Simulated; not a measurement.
# PbDyIr, PBE: a self-consistent calculation at fixed positions

Program: an electronic-structure code (development build), plane waves with its own PAW datasets. The cell is a known structure type with other elements put in, then strained and with its atoms displaced. It was generated, and needn't be a real material.

## Input

Lengths are in Å, energies in eV and positions fractional. Keys for the starting density, mixing and convergence are left out.

```yaml
crystal:
  lattice:
    - [0.05953, 3.360012, 3.283392]
    - [3.321951, 0.041549, 3.301373]
    - [3.315065, 3.371106, 0.048436]
  atoms:
    - { symbol: Pb, position: [0.946263, 0.049004, 0.022312] }
    - { symbol: Dy, position: [0.522013, 0.450555, 0.515029] }
    - { symbol: Ir, position: [0.252262, 0.296353, 0.195781] }
kpoints:
  mp_grid: { grid: [5, 5, 5], shift: [0.5, 0.5, 0.0] }
magnetization:
  spin_polarized: false
scf:
  occupations: { method: gaussian, width: 0.0173 }
  lower_state_search: "off"
hamiltonian:
  pseudopotentials: { kind: paw }
  xc: pbe
basis:
  ecutwfc: 420
```

## Result

- Free energy: -34443.5301 eV per cell, -11481.1767 eV per atom (its zero depends on the PAW datasets)
- Energy extrapolated to zero smearing: -34443.5263 eV per cell
- Valence electrons: 51
- k-points at the start of the run: 63
- Spin: not polarised

Electrons near each atom are the smooth valence density's integral over a sphere (radii in Å: Pb 1.40, Dy 1.40, Ir 1.40). The spheres may overlap, only waves up to 11 Å⁻¹ are summed, and the values aren't ionic charges.

| Atom | Electrons |
|---|---|
| Pb 1 | 12.22 |
| Dy 2 | 18.12 |
| Ir 3 | 16.11 |

Long-wave Fourier components of the smooth valence density, as its integral over the cell times exp(-iG·r), in electrons:

| h k l | d, Å | Re | Im |
|---|---|---|---|
| 1 1 1 | 3.868 | -5.89 | 10.1 |
| 0 1 0 | 3.805 | -8.67 | -18.9 |
| 0 0 1 | 3.792 | -1.35 | -11.3 |
| 1 0 0 | 3.776 | -5.98 | -7.04 |
| 1 0 1 | 3.344 | 11.0 | -5.06 |
| 0 1 1 | 3.288 | 9.65 | -1.18 |
| 1 1 0 | 3.268 | 11.0 | 5.80 |
| 1 1 2 | 2.363 | 22.7 | 1.20 |
| 2 1 1 | 2.348 | 23.0 | 0.76 |
| 1 2 1 | 2.341 | 21.7 | -0.16 |
| 0 1 -1 | 2.327 | 20.7 | -1.16 |
| 1 -1 0 | 2.326 | 20.6 | 0.78 |
| 1 0 -1 | 2.295 | 21.4 | -0.50 |
| 2 1 2 | 2.027 | -2.28 | -3.62 |

This state isn't known to be the ground state.
